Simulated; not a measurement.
# Cr2Na4F8, r2SCAN: a self-consistent calculation at fixed positions

Program: an electronic-structure code (development build), plane waves with its own PAW datasets. The cell is strained, with displaced atoms. It was generated, and needn't be a real material.

## Input

Lengths are in Å, energies in eV and positions fractional. Keys for the starting density, mixing and convergence are left out.

```yaml
crystal:
  lattice:
    - [3.45372, 0.023791, -0.012371]
    - [0.067857, 9.717362, 0.055978]
    - [-0.311471, 0.031166, 5.845175]
  atoms:
    - { symbol: Cr, position: [0.98361, 0.010743, 0.005631] }
    - { symbol: Cr, position: [0.002534, 0.500033, 0.489491] }
    - { symbol: Na, position: [0.5635, 0.180088, 0.409892] }
    - { symbol: Na, position: [0.493602, 0.673008, 0.083822] }
    - { symbol: Na, position: [0.465696, 0.816616, 0.575916] }
    - { symbol: Na, position: [0.555768, 0.318404, 0.949452] }
    - { symbol: F, position: [0.531355, 0.45727, 0.265828] }
    - { symbol: F, position: [0.440305, 0.951633, 0.241576] }
    - { symbol: F, position: [0.412732, 0.548839, 0.7376] }
    - { symbol: F, position: [0.561172, 0.055064, 0.781208] }
    - { symbol: F, position: [0.035726, 0.195395, 0.140042] }
    - { symbol: F, position: [0.027601, 0.686707, 0.363895] }
    - { symbol: F, position: [0.023621, 0.792381, 0.841616] }
    - { symbol: F, position: [0.022966, 0.326411, 0.611937] }
kpoints:
  mp_grid: { grid: [5, 2, 3], shift: [0.5, 0.5, 0.0] }
magnetization:
  spin_polarized: false
scf:
  occupations: { method: fermi_dirac }
  lower_state_search: "off"
hamiltonian:
  pseudopotentials: { kind: paw }
  xc: r2scan
basis:
  ecutwfc: 500
```

## Result

- Free energy: -19207.0839 eV per cell, -1371.9346 eV per atom (its zero depends on the PAW datasets)
- Energy extrapolated to zero smearing: -19206.8125 eV per cell
- Valence electrons: 120
- k-points at the start of the run: 15
- Spin: not polarised

Electrons near each atom are the smooth valence density's integral over a sphere (radii in Å: Cr 1.40, Na 1.40, F 0.96). The spheres may overlap, only waves up to 11 Å⁻¹ are summed, and the values aren't ionic charges.

| Atom | Electrons |
|---|---|
| Cr 1 | 13.21 |
| Cr 2 | 13.61 |
| Na 3 | 8.26 |
| Na 4 | 8.29 |
| Na 5 | 8.31 |
| Na 6 | 8.26 |
| F 7 | 6.73 |
| F 8 | 6.71 |
| F 9 | 6.71 |
| F 10 | 6.73 |
| F 11 | 6.76 |
| F 12 | 6.75 |
| F 13 | 6.71 |
| F 14 | 6.77 |

Long-wave Fourier components of the smooth valence density, as its integral over the cell times exp(-iG·r), in electrons:

| h k l | d, Å | Re | Im |
|---|---|---|---|
| 0 1 0 | 9.716 | -2.33 | -0.53 |
| 0 0 1 | 5.844 | -0.38 | -3.71 |
| 0 1 1 | 5.033 | 17.8 | -1.84 |
| 0 1 -1 | 4.982 | 23.3 | -2.63 |
| 0 2 0 | 4.858 | 5.84 | -3.27 |
| 0 2 1 | 3.757 | -8.38 | -4.52 |
| 0 2 -1 | 3.715 | 8.29 | -3.08 |
| 1 0 0 | 3.448 | -5.26 | -1.74 |
| 1 1 0 | 3.264 | 7.62 | 2.13 |
| 0 3 0 | 3.239 | 0.98 | -3.73 |
| 1 -1 0 | 3.235 | -9.60 | 3.42 |
| 1 0 -1 | 3.046 | -3.10 | 1.15 |
| 0 0 2 | 2.922 | 8.99 | 0.74 |
| 1 1 -1 | 2.913 | 37.1 | -0.53 |

This state isn't known to be the ground state.
